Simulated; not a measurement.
# SiSn, RPBE with spin-orbit coupling: a self-consistent calculation at fixed positions

Program: an electronic-structure code (development build), plane waves with its own PAW datasets. The cell is a known structure type with other elements put in, then strained and with its atoms displaced. It was generated, and needn't be a real material.

## Input

Lengths are in Å, energies in eV and positions fractional. Keys for the starting density, mixing and convergence are left out.

```yaml
crystal:
  lattice:
    - [0.020649, 2.606789, 2.70707]
    - [2.651551, 0.013237, 2.714482]
    - [2.623594, 2.586244, 0.041194]
  atoms:
    - { symbol: Si, position: [0.017809, 0.971449, 0.012504] }
    - { symbol: Sn, position: [0.274415, 0.269663, 0.238895] }
kpoints:
  mp_grid: { grid: [6, 6, 6], shift: [0.5, 0.0, 0.0] }
magnetization:
  noncollinear: true
  spin_orbit: true
scf:
  occupations: { method: fermi_dirac }
hamiltonian:
  pseudopotentials: { kind: paw_fr }
  xc: rpbe
basis:
  ecutwfc: 420
```

## Result

- Free energy: -6670.4836 eV per cell, -3335.2418 eV per atom (its zero depends on the PAW datasets)
- Energy extrapolated to zero smearing: -6670.4808 eV per cell
- Valence electrons: 18
- k-points at the start of the run: 108
- Spin: spinor wavefunctions, with every site's spin moment under 0.01 μB

Electrons near each atom are the smooth valence density's integral over a sphere (radii in Å: Si 1.40, Sn 1.40). The spheres may overlap, only waves up to 11 Å⁻¹ are summed, and the values aren't ionic charges.

| Atom | Electrons |
|---|---|
| Si 1 | 4.33 |
| Sn 2 | 13.12 |

Long-wave Fourier components of the smooth valence density, as its integral over the cell times exp(-iG·r), in electrons:

| h k l | d, Å | Re | Im |
|---|---|---|---|
| 1 1 1 | 3.071 | 2.98 | 8.18 |
| 0 1 0 | 3.050 | 0.20 | -8.05 |
| 1 0 0 | 3.040 | -0.05 | -8.35 |
| 0 0 1 | 3.008 | 1.76 | -8.30 |
| 1 1 0 | 2.690 | -6.31 | 2.08 |
| 0 1 1 | 2.627 | -6.48 | 0.47 |
| 1 0 1 | 2.590 | -6.41 | 0.47 |
| 1 2 1 | 1.897 | 4.48 | -1.58 |
| 2 1 1 | 1.878 | 4.38 | -1.67 |
| 1 0 -1 | 1.862 | 4.49 | -1.04 |
| 0 1 -1 | 1.854 | 4.44 | -0.92 |
| 1 -1 0 | 1.847 | 4.48 | -0.10 |
| 1 1 2 | 1.841 | 4.50 | -0.62 |
| 2 2 1 | 1.626 | -1.99 | -3.23 |

This state isn't known to be the ground state.
